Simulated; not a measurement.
# Rb2Cu2Pr2S6, PBE: a self-consistent calculation at fixed positions

Program: an electronic-structure code (development build), plane waves with its own PAW datasets. The cell is a known structure type with other elements put in, then strained and with its atoms displaced. It was generated, and needn't be a real material.

## Input

Lengths are in Å, energies in eV and positions fractional. Keys for the starting density, mixing and convergence are left out.

```yaml
crystal:
  lattice:
    - [4.108465, -0.024214, 0.064483]
    - [2.098149, -7.242766, 0.132118]
    - [-0.16638, 0.142088, -10.424887]
  atoms:
    - { symbol: Rb, position: [0.736909, 0.518733, 0.754295] }
    - { symbol: Rb, position: [0.271699, 0.479203, 0.242437] }
    - { symbol: Cu, position: [0.475202, 0.072981, 0.750987] }
    - { symbol: Cu, position: [0.542531, 0.925721, 0.248706] }
    - { symbol: Pr, position: [0.004437, 0.991389, 0.005909] }
    - { symbol: Pr, position: [0.004831, 0.993614, 0.500658] }
    - { symbol: S, position: [0.039313, 0.898306, 0.746136] }
    - { symbol: S, position: [0.947546, 0.114388, 0.254334] }
    - { symbol: S, position: [0.394348, 0.234604, 0.941152] }
    - { symbol: S, position: [0.606517, 0.767446, 0.444528] }
    - { symbol: S, position: [0.609578, 0.760041, 0.055064] }
    - { symbol: S, position: [0.378345, 0.238959, 0.556131] }
kpoints:
  mp_grid: { grid: [5, 3, 2], shift: [0.0, 0.5, 0.5] }
magnetization:
  spin_polarized: false
scf:
  occupations: { method: fermi_dirac }
  lower_state_search: "off"
hamiltonian:
  pseudopotentials: { kind: paw }
  xc: pbe
basis:
  ecutwfc: 420
```

## Result

- Free energy: -39082.1506 eV per cell, -3256.8459 eV per atom (its zero depends on the PAW datasets)
- Energy extrapolated to zero smearing: -39081.8350 eV per cell
- Valence electrons: 118
- k-points at the start of the run: 15
- Spin: not polarised

Electrons near each atom are the smooth valence density's integral over a sphere (radii in Å: Rb 1.40, Cu 1.40, Pr 1.40, S 1.32). The spheres may overlap, only waves up to 11 Å⁻¹ are summed, and the values aren't ionic charges.

| Atom | Electrons |
|---|---|
| Rb 1 | 7.46 |
| Rb 2 | 7.46 |
| Cu 3 | 18.64 |
| Cu 4 | 18.57 |
| Pr 5 | 10.46 |
| Pr 6 | 10.48 |
| S 7 | 5.42 |
| S 8 | 5.39 |
| S 9 | 5.35 |
| S 10 | 5.37 |
| S 11 | 5.38 |
| S 12 | 5.32 |

Long-wave Fourier components of the smooth valence density, as its integral over the cell times exp(-iG·r), in electrons:

| h k l | d, Å | Re | Im |
|---|---|---|---|
| 0 0 1 | 10.418 | 0.54 | -0.23 |
| 0 1 0 | 7.228 | 48.9 | 0.69 |
| 0 1 -1 | 6.016 | -15.2 | 0.26 |
| 0 1 1 | 5.865 | 14.0 | 0.17 |
| 0 0 2 | 5.209 | -23.8 | -0.96 |
| 0 1 -2 | 4.282 | -7.25 | 1.39 |
| 0 1 2 | 4.173 | -6.49 | 0.79 |
| 1 1 0 | 3.962 | -19.8 | 1.72 |
| 1 0 0 | 3.939 | -21.8 | 1.44 |
| 1 1 -1 | 3.751 | 3.45 | 0.51 |
| 1 0 -1 | 3.712 | -2.03 | 0.49 |
| 1 1 1 | 3.658 | -3.74 | 0.17 |
| 1 0 1 | 3.657 | 0.77 | 0.00 |
| 0 2 0 | 3.614 | 30.4 | 1.56 |

This state isn't known to be the ground state.
